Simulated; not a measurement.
# B4Ir4Eu2, PBE: a self-consistent calculation at fixed positions

Program: an electronic-structure code (development build), plane waves with its own PAW datasets. The cell is a crystal's, with a point defect. It was generated, and needn't be a real material.

## Input

Lengths are in Å, energies in eV and positions fractional. Keys for the starting density, mixing and convergence are left out.

```yaml
crystal:
  lattice:
    - [-0.010823, 4.763628, 3.05558]
    - [0.045804, -4.785289, 3.089231]
    - [5.476323, -0.021511, -3.041369]
  atoms:
    - { symbol: B, position: [0.688823, 0.802144, 0.244407] }
    - { symbol: Ir, position: [0.064853, 0.440785, 0.24686] }
    - { symbol: B, position: [0.293494, 0.202058, 0.755968] }
    - { symbol: B, position: [0.950333, 0.566067, 0.727443] }
    - { symbol: Ir, position: [0.744307, 0.503021, 0.993241] }
    - { symbol: Ir, position: [0.996329, 0.72869, 0.513618] }
    - { symbol: Ir, position: [0.292724, 0.51704, 0.022634] }
    - { symbol: B, position: [0.000982, 0.25014, 0.495864] }
    - { symbol: Eu, position: [0.374154, 0.110593, 0.242896] }
    - { symbol: Eu, position: [0.641928, 0.879259, 0.738111] }
kpoints:
  mp_grid: { grid: [4, 4, 4], shift: [0.5, 0.5, 0.5] }
magnetization:
  spin_polarized: false
scf:
  occupations: { method: fermi_dirac }
  lower_state_search: "off"
hamiltonian:
  pseudopotentials: { kind: paw }
  xc: pbe
basis:
  ecutwfc: 420
```

## Result

- Free energy: -65882.7276 eV per cell, -6588.2728 eV per atom (its zero depends on the PAW datasets)
- Energy extrapolated to zero smearing: -65881.8579 eV per cell
- Valence electrons: 114
- k-points at the start of the run: 32
- Spin: not polarised

Electrons near each atom are the smooth valence density's integral over a sphere (radii in Å: B 1.15, Ir 1.40, Eu 1.40). The spheres may overlap, only waves up to 11 Å⁻¹ are summed, and the values aren't ionic charges.

| Atom | Electrons |
|---|---|
| B 1 | 2.98 |
| Ir 2 | 17.02 |
| B 3 | 2.80 |
| B 4 | 3.15 |
| Ir 5 | 16.39 |
| Ir 6 | 16.59 |
| Ir 7 | 16.72 |
| B 8 | 2.54 |
| Eu 9 | 14.71 |
| Eu 10 | 14.72 |

Long-wave Fourier components of the smooth valence density, as its integral over the cell times exp(-iG·r), in electrons:

| h k l | d, Å | Re | Im |
|---|---|---|---|
| 0 0 1 | 5.493 | 11.6 | -12.2 |
| 1 -1 0 | 4.774 | -6.37 | -3.14 |
| 0 1 0 | 4.717 | -22.6 | 9.53 |
| 1 0 0 | 4.669 | 7.30 | -3.04 |
| 0 1 -1 | 4.659 | -5.16 | -21.8 |
| 1 0 -1 | 4.658 | 4.15 | 6.44 |
| 1 -1 -1 | 3.625 | 11.2 | -0.07 |
| 1 -1 1 | 3.583 | -3.62 | 17.0 |
| 1 1 -1 | 3.072 | 6.92 | -17.8 |
| 0 1 1 | 3.014 | -33.7 | 0.24 |
| 1 0 1 | 2.989 | -31.9 | -6.47 |
| 1 0 -2 | 2.980 | 14.3 | 4.09 |
| 0 1 -2 | 2.969 | -27.9 | 11.0 |
| 1 -2 0 | 2.755 | 6.48 | -6.12 |

This state isn't known to be the ground state.
